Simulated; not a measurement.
# Pd2Eu, r2SCAN: a self-consistent calculation at fixed positions

Program: an electronic-structure code (development build), plane waves with its own PAW datasets. The cell matches entry 1542018 of the Crystallography Open Database, at 1.005 times its volume per atom.

## Input

Lengths are in Å, energies in eV and positions fractional. Keys for the starting density, mixing and convergence are left out.

```yaml
crystal:
  lattice:
    - [-2.09404464, 2.09404464, 4.87925925]
    - [2.09404464, -2.09404464, 4.87925925]
    - [2.09404464, 2.09404464, -4.87925925]
  atoms:
    - { symbol: Pd, position: [0.75, 0.25, 0.5], spin: 0.0 }
    - { symbol: Pd, position: [0.25, 0.75, 0.5], spin: 0.0 }
    - { symbol: Eu, position: [0.0, 0.0, 0.0], spin: 4.53 }
kpoints:
  mp_grid: { grid: [5, 5, 6], shift: [0.0, 0.0, 0.5] }
magnetization:
  spin_polarized: true
scf:
  occupations: { method: methfessel_paxton, width: 0.2184 }
  lower_state_search: "off"
hamiltonian:
  pseudopotentials: { kind: paw }
  xc: r2scan
basis:
  ecutwfc: 500
```

## Result

- Free energy: -22752.2720 eV per cell, -7584.0907 eV per atom (its zero depends on the PAW datasets)
- Valence electrons: 53
- Spin: collinear
- Total spin moment of the cell: about 6.9 μB

Electrons near each atom are the smooth valence density's integral over a sphere (radii in Å: Pd 1.40, Eu 1.40). The spheres may overlap, only waves up to 11 Å⁻¹ are summed, and the values aren't ionic charges. The spin moments are the program's own, from other spheres that don't overlap.

| Atom | Electrons | Spin moment, μB |
|---|---|---|
| Pd 1 | 17.12 | -0.06 |
| Pd 2 | 17.12 | -0.06 |
| Eu 3 | 14.72 | 6.80 |

Long-wave Fourier components of the smooth valence density, as its integral over the cell times exp(-iG·r), in electrons:

| h k l | d, Å | Re | Im |
|---|---|---|---|
| 1 1 -1 | 4.879 | -17.4 | 0.00 |
| 0 1 0 | 3.849 | 11.6 | 0.00 |
| 0 1 -1 | 3.849 | 11.6 | 0.00 |
| 1 0 0 | 3.849 | 11.6 | 0.00 |
| 1 0 -1 | 3.849 | 11.6 | 0.00 |
| 0 0 1 | 2.961 | -13.4 | 0.00 |
| 1 -1 0 | 2.961 | -13.4 | 0.00 |
| 1 2 -2 | 2.569 | 8.39 | 0.00 |
| 1 2 -1 | 2.569 | 8.39 | 0.00 |
| 2 1 -2 | 2.569 | 8.39 | 0.00 |
| 2 1 -1 | 2.569 | 8.39 | 0.00 |
| 0 2 -1 | 2.532 | 28.3 | 0.00 |
| 1 1 0 | 2.532 | 28.3 | 0.00 |
| 1 1 -2 | 2.532 | 28.3 | 0.00 |

This state isn't known to be the ground state.
